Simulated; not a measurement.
# TiCs2Cl6, PBE: a self-consistent calculation at fixed positions

Program: an electronic-structure code (development build), plane waves with its own PAW datasets. The cell is strained, with displaced atoms. It was generated, and needn't be a real material.

## Input

Lengths are in Å, energies in eV and positions fractional. Keys for the starting density, mixing and convergence are left out.

```yaml
crystal:
  lattice:
    - [0.028749, 5.023497, 4.995342]
    - [5.081269, 0.056649, 4.967441]
    - [5.063828, 4.978155, 0.074091]
  atoms:
    - { symbol: Ti, position: [0.00139, 0.98277, 0.015089] }
    - { symbol: Cs, position: [0.260094, 0.244218, 0.24095] }
    - { symbol: Cs, position: [0.735299, 0.732794, 0.748899] }
    - { symbol: Cl, position: [0.776092, 0.243249, 0.201283] }
    - { symbol: Cl, position: [0.227495, 0.753696, 0.234312] }
    - { symbol: Cl, position: [0.246381, 0.762684, 0.770746] }
    - { symbol: Cl, position: [0.756238, 0.227545, 0.771665] }
    - { symbol: Cl, position: [0.210009, 0.237622, 0.776779] }
    - { symbol: Cl, position: [0.754597, 0.771128, 0.23247] }
kpoints:
  mp_grid: { grid: [3, 3, 3], shift: [0.0, 0.5, 0.5] }
magnetization:
  spin_polarized: false
scf:
  occupations: { method: fermi_dirac }
  lower_state_search: "off"
hamiltonian:
  pseudopotentials: { kind: paw }
  xc: pbe
basis:
  ecutwfc: 420
```

## Result

- Free energy: -20334.2730 eV per cell, -2259.3637 eV per atom (its zero depends on the PAW datasets)
- Energy extrapolated to zero smearing: -20334.2730 eV per cell
- Valence electrons: 72
- k-points at the start of the run: 14
- Spin: not polarised

Electrons near each atom are the smooth valence density's integral over a sphere (radii in Å: Ti 1.40, Cs 1.40, Cl 1.28). The spheres may overlap, only waves up to 11 Å⁻¹ are summed, and the values aren't ionic charges.

| Atom | Electrons |
|---|---|
| Ti 1 | 11.30 |
| Cs 2 | 6.70 |
| Cs 3 | 6.71 |
| Cl 4 | 6.28 |
| Cl 5 | 6.28 |
| Cl 6 | 6.25 |
| Cl 7 | 6.24 |
| Cl 8 | 6.27 |
| Cl 9 | 6.26 |

Long-wave Fourier components of the smooth valence density, as the integral over the cell of the density times exp(-iG·r), in electrons:

| h k l | d, Å | Re | Im |
|---|---|---|---|
| 1 1 1 | 5.825 | 16.1 | 0.45 |
| 1 0 0 | 5.781 | 12.8 | 0.11 |
| 0 1 0 | 5.736 | 12.4 | 0.96 |
| 0 0 1 | 5.710 | 15.8 | -0.66 |
| 0 1 1 | 5.058 | 9.44 | -2.01 |
| 1 0 1 | 4.972 | 9.03 | -0.80 |
| 1 1 0 | 4.943 | 9.28 | -0.70 |
| 1 2 1 | 3.552 | 7.51 | 3.63 |
| 1 1 2 | 3.549 | 8.28 | -0.61 |
| 2 1 1 | 3.542 | 7.82 | -2.18 |
| 1 -1 0 | 3.542 | 7.43 | 0.28 |
| 1 0 -1 | 3.519 | 8.18 | 1.28 |
| 0 1 -1 | 3.470 | 7.35 | 0.39 |
| 1 2 2 | 3.054 | 5.06 | -0.08 |

This state isn't known to be the ground state.
